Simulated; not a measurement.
# Bi2O9SrTa2, PBE: a self-consistent calculation at fixed positions

Program: an electronic-structure code (development build), plane waves with its own PAW datasets. The cell is strained, with displaced atoms. It was generated, and needn't be a real material.

## Input

Lengths are in Å, energies in eV and positions fractional. Keys for the starting density, mixing and convergence are left out.

```yaml
crystal:
  lattice:
    - [-2.03029564, 2.33881968, 12.62620866]
    - [1.98299231, -1.64413606, 12.51031562]
    - [1.97756484, 1.59140527, -12.51770406]
  atoms:
    - { symbol: Bi, position: [0.21680725, 0.19445592, 0.01142923] }
    - { symbol: Bi, position: [0.79402616, 0.80857138, 0.00056372] }
    - { symbol: O, position: [0.50036737, 0.50138644, 0.01081509] }
    - { symbol: O, position: [0.3525103, 0.35166527, 0.00106048] }
    - { symbol: O, position: [0.6521899, 0.62609263, 0.96512846] }
    - { symbol: Sr, position: [0.01557831, 0.96888024, 0.98879263] }
    - { symbol: O, position: [0.74593791, 0.24431184, 0.48883752] }
    - { symbol: O, position: [0.26083297, 0.75857349, 0.51046203] }
    - { symbol: O, position: [0.5881076, 0.0755691, 0.51074153] }
    - { symbol: O, position: [0.08705511, 0.57162875, 0.50384662] }
    - { symbol: O, position: [0.4183798, 0.94283114, 0.51069417] }
    - { symbol: O, position: [0.89846795, 0.40719059, 0.45973923] }
    - { symbol: Ta, position: [0.4224222, 0.43202355, 0.02969412] }
    - { symbol: Ta, position: [0.60001965, 0.60045622, 0.02441586] }
kpoints:
  mp_grid: { grid: [5, 5, 6], shift: [0.0, 0.5, 0.5] }
magnetization:
  spin_polarized: false
scf:
  occupations: { method: fermi_dirac }
  lower_state_search: "off"
hamiltonian:
  pseudopotentials: { kind: paw }
  xc: pbe
basis:
  ecutwfc: 420
```

## Result

- Free energy: -53314.8998 eV per cell, -3808.2071 eV per atom (its zero depends on the PAW datasets)
- Energy extrapolated to zero smearing: -53314.8811 eV per cell
- Valence electrons: 120
- k-points at the start of the run: 75
- Spin: not polarised

Electrons near each atom are the smooth valence density's integral over a sphere (radii in Å: Bi 1.40, O 0.95, Sr 1.40, Ta 1.40). The spheres may overlap, only waves up to 11 Å⁻¹ are summed, and the values aren't ionic charges.

| Atom | Electrons |
|---|---|
| Bi 1 | 12.49 |
| Bi 2 | 12.55 |
| O 3 | 5.69 |
| O 4 | 6.16 |
| O 5 | 5.82 |
| Sr 6 | 8.06 |
| O 7 | 5.63 |
| O 8 | 5.63 |
| O 9 | 5.78 |
| O 10 | 5.79 |
| O 11 | 5.79 |
| O 12 | 5.82 |
| Ta 13 | 13.35 |
| Ta 14 | 12.25 |

Long-wave Fourier components of the smooth valence density, as the integral over the cell of the density times exp(-iG·r), in electrons:

| h k l | d, Å | Re | Im |
|---|---|---|---|
| 1 1 -1 | 12.554 | 1.42 | 1.24 |
| 2 2 -2 | 6.277 | 3.14 | 1.42 |
| 3 3 -3 | 4.185 | -20.5 | 1.49 |
| 1 0 -1 | 3.913 | -13.3 | -1.08 |
| 1 0 0 | 3.911 | -15.3 | 0.89 |
| 0 1 0 | 3.910 | -12.3 | 0.98 |
| 0 1 -1 | 3.845 | -11.1 | -0.68 |
| 2 1 -1 | 3.631 | -2.72 | -0.91 |
| 2 1 -2 | 3.583 | -3.21 | -2.83 |
| 1 2 -1 | 3.575 | -4.11 | 1.12 |
| 1 2 -2 | 3.480 | -3.99 | -1.00 |
| 3 2 -2 | 3.179 | 27.4 | -2.98 |
| 4 4 -4 | 3.139 | -11.3 | 0.72 |
| 3 2 -3 | 3.113 | 27.3 | -0.70 |

This state isn't known to be the ground state.
